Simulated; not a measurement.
# Cu2F4, r2SCAN +U: a self-consistent calculation at fixed positions

Program: an electronic-structure code (development build), plane waves with its own PAW datasets. The cell is strained, with displaced atoms. It was generated, and needn't be a real material.

## Input

Lengths are in Å, energies in eV and positions fractional. Keys for the starting density, mixing and convergence are left out.

```yaml
crystal:
  lattice:
    - [3.496636, -0.087846, 0.097316]
    - [-0.121296, 4.418153, 0.153029]
    - [0.704102, 0.139463, 4.634469]
  atoms:
    - { symbol: Cu, position: [0.983591, 0.982134, 0.012885] }
    - { symbol: Cu, position: [0.407202, 0.507703, 0.467272] }
    - { symbol: F, position: [0.936372, 0.330268, 0.33557] }
    - { symbol: F, position: [0.586343, 0.781368, 0.217014] }
    - { symbol: F, position: [0.00204, 0.711755, 0.715233] }
    - { symbol: F, position: [0.456058, 0.148827, 0.783279] }
kpoints:
  mp_grid: { grid: [5, 4, 4], shift: [0.5, 0.5, 0.0] }
magnetization:
  spin_polarized: true
scf:
  occupations: { method: fermi_dirac }
hamiltonian:
  pseudopotentials: { kind: paw }
  xc: r2scan
  hubbard:
    projectors: all-electron-ortho-atomic
    sites: [{ species: Cu, l: d, u_eff: 5.44 }]
basis:
  ecutwfc: 500
```

## Result

- Free energy: -16497.9141 eV per cell, -2749.6524 eV per atom (its zero depends on the PAW datasets)
- Energy extrapolated to zero smearing: -16497.9141 eV per cell
- Valence electrons: 66
- k-points at the start of the run: 40
- Spin: collinear
- Total spin moment of the cell: about 0.0 μB

Electrons near each atom are the smooth valence density's integral over a sphere (radii in Å: Cu 1.40, F 0.96). The spheres may overlap, only waves up to 11 Å⁻¹ are summed, and the values aren't ionic charges. The spin moments are the program's own, from other spheres that don't overlap.

| Atom | Electrons | Spin moment, μB |
|---|---|---|
| Cu 1 | 19.15 | -0.78 |
| Cu 2 | 19.31 | 0.78 |
| F 3 | 6.74 | 0.00 |
| F 4 | 6.97 | 0.01 |
| F 5 | 6.76 | -0.03 |
| F 6 | 6.73 | -0.02 |

Long-wave Fourier components of the smooth valence density, as its integral over the cell times exp(-iG·r), in electrons:

| h k l | d, Å | Re | Im |
|---|---|---|---|
| 0 0 1 | 4.604 | -1.73 | -3.85 |
| 0 1 0 | 4.406 | 0.34 | 4.32 |
| 1 0 0 | 3.437 | 3.05 | -3.12 |
| 0 1 1 | 3.301 | 32.4 | 7.66 |
| 0 1 -1 | 3.077 | 30.6 | -2.58 |
| 1 0 1 | 3.029 | 24.8 | 10.1 |
| 1 -1 0 | 2.797 | 19.5 | 6.25 |
| 1 1 0 | 2.631 | 15.7 | 9.00 |
| 1 0 -1 | 2.543 | 14.6 | 6.17 |
| 1 -1 1 | 2.507 | 22.8 | -12.7 |
| 1 1 1 | 2.485 | -12.9 | -6.87 |
| 0 0 2 | 2.302 | 9.16 | 5.12 |
| 1 -1 -1 | 2.289 | -12.0 | -3.66 |
| 0 2 0 | 2.203 | 12.4 | 0.72 |

This state isn't known to be the ground state.
